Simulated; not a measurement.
# LaMn4Al8, PBE: a self-consistent calculation at fixed positions

Program: an electronic-structure code (development build), plane waves with its own PAW datasets. The cell is a known structure type with other elements put in, at an estimated volume. It was generated, and needn't be a real material.

## Input

Lengths are in Å, energies in eV and positions fractional. Keys for the starting density, mixing and convergence are left out.

```yaml
crystal:
  lattice:
    - [0.0, 0.0, 5.108144]
    - [4.425901, -4.425901, 2.554072]
    - [4.425901, 4.425901, -2.554072]
  atoms:
    - { symbol: La, position: [0.0, 0.0, 0.0] }
    - { symbol: Mn, position: [0.5, 0.0, 0.5] }
    - { symbol: Mn, position: [0.5, 0.5, 0.0] }
    - { symbol: Mn, position: [0.0, 0.0, 0.5] }
    - { symbol: Mn, position: [0.0, 0.5, 0.0] }
    - { symbol: Al, position: [0.5, 0.781, 0.781] }
    - { symbol: Al, position: [0.281, 0.219, 0.781] }
    - { symbol: Al, position: [0.5, 0.219, 0.219] }
    - { symbol: Al, position: [0.719, 0.781, 0.219] }
    - { symbol: Al, position: [0.0, 0.3378, 0.3378] }
    - { symbol: Al, position: [0.3378, 0.6622, 0.3378] }
    - { symbol: Al, position: [0.0, 0.6622, 0.6622] }
    - { symbol: Al, position: [0.6622, 0.3378, 0.6622] }
kpoints:
  mp_grid: { grid: [4, 3, 3], shift: [0.0, 0.5, 0.5] }
magnetization:
  spin_polarized: false
scf:
  occupations: { method: fermi_dirac }
  lower_state_search: "off"
hamiltonian:
  pseudopotentials: { kind: paw }
  xc: pbe
basis:
  ecutwfc: 420
```

## Result

- Free energy: -26149.1197 eV per cell, -2011.4707 eV per atom (its zero depends on the PAW datasets)
- Energy extrapolated to zero smearing: -26148.9559 eV per cell
- Valence electrons: 95
- k-points at the start of the run: 14
- Spin: not polarised

Electrons near each atom are the smooth valence density's integral over a sphere (radii in Å: La 1.40, Mn 1.40, Al 1.40). The spheres may overlap, only waves up to 11 Å⁻¹ are summed, and the values aren't ionic charges.

| Atom | Electrons |
|---|---|
| La 1 | 8.41 |
| Mn 2 | 14.78 |
| Mn 3 | 14.78 |
| Mn 4 | 14.78 |
| Mn 5 | 14.78 |
| Al 6 | 2.40 |
| Al 7 | 2.40 |
| Al 8 | 2.40 |
| Al 9 | 2.40 |
| Al 10 | 2.23 |
| Al 11 | 2.23 |
| Al 12 | 2.23 |
| Al 13 | 2.23 |

Long-wave Fourier components of the smooth valence density, as its integral over the cell times exp(-iG·r), in electrons:

| h k l | d, Å | Re | Im |
|---|---|---|---|
| 0 0 1 | 6.259 | 5.78 | 0.00 |
| 0 1 0 | 6.259 | 5.78 | 0.00 |
| 0 1 1 | 4.426 | -41.8 | 0.00 |
| 0 1 -1 | 4.426 | -41.8 | 0.00 |
| 1 0 0 | 4.424 | 4.64 | 0.00 |
| 1 0 -1 | 4.424 | 4.64 | 0.00 |
| 1 1 0 | 4.424 | 4.64 | 0.00 |
| 1 1 -1 | 4.424 | 4.64 | 0.00 |
| 0 0 2 | 3.130 | 43.6 | 0.00 |
| 0 2 0 | 3.130 | 43.6 | 0.00 |
| 1 0 1 | 3.129 | 4.00 | 0.00 |
| 1 0 -2 | 3.129 | 4.00 | 0.00 |
| 1 1 1 | 3.129 | 4.00 | 0.00 |
| 1 1 -2 | 3.129 | 4.00 | 0.00 |

This state isn't known to be the ground state.
